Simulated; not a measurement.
# AgTi, a composed functional: a self-consistent calculation at fixed positions

Program: an electronic-structure code (development build), plane waves with its own PAW datasets. The cell is strained, with displaced atoms. It was generated, and needn't be a real material.

## Input

Lengths are in Å, energies in eV and positions fractional. Keys for the starting density, mixing and convergence are left out.

```yaml
crystal:
  lattice:
    - [2.98757, 0.020861, 0.000827]
    - [0.020861, 2.855683, 0.001663]
    - [0.001162, 0.002336, 4.23659]
  atoms:
    - { symbol: Ag, position: [0.038386, 0.054991, 0.027966] }
    - { symbol: Ti, position: [0.483914, 0.543885, 0.52223] }
kpoints:
  mp_grid: { grid: [6, 6, 4], shift: [0.0, 0.5, 0.0] }
magnetization:
  spin_polarized: false
scf:
  occupations: { method: fermi_dirac }
  lower_state_search: "off"
hamiltonian:
  pseudopotentials: { kind: paw }
  xc: { exchange: b88, correlation: lda }
basis:
  ecutwfc: 420
```

## Result

- Free energy: -10190.0504 eV per cell, -5095.0252 eV per atom (its zero depends on the PAW datasets)
- Energy extrapolated to zero smearing: -10190.0076 eV per cell
- Valence electrons: 31
- k-points at the start of the run: 72
- Spin: not polarised

Electrons near each atom are the smooth valence density's integral over a sphere (radii in Å: Ag 1.40, Ti 1.40). The spheres may overlap, only waves up to 11 Å⁻¹ are summed, and the values aren't ionic charges.

| Atom | Electrons |
|---|---|
| Ag 1 | 18.23 |
| Ti 2 | 10.77 |

Long-wave Fourier components of the smooth valence density, as its integral over the cell times exp(-iG·r), in electrons:

| h k l | d, Å | Re | Im |
|---|---|---|---|
| 0 0 1 | 4.237 | 6.03 | -1.41 |
| 1 0 0 | 2.987 | 5.05 | -3.77 |
| 0 1 0 | 2.856 | 4.81 | -2.25 |
| 1 0 1 | 2.442 | 15.7 | -4.51 |
| 1 0 -1 | 2.441 | 16.4 | 0.76 |
| 0 1 1 | 2.369 | 14.3 | -7.47 |
| 0 1 -1 | 2.367 | 15.9 | -2.52 |
| 0 0 2 | 2.118 | 13.6 | -4.56 |
| 1 1 0 | 2.079 | 12.3 | -5.73 |
| 1 -1 0 | 2.050 | 13.2 | 2.72 |
| 1 1 1 | 1.867 | 1.23 | -3.82 |
| 1 1 -1 | 1.865 | 2.46 | -2.84 |
| 1 -1 -1 | 1.845 | 3.31 | -0.11 |
| 1 -1 1 | 1.845 | 3.13 | -1.55 |

This state isn't known to be the ground state.
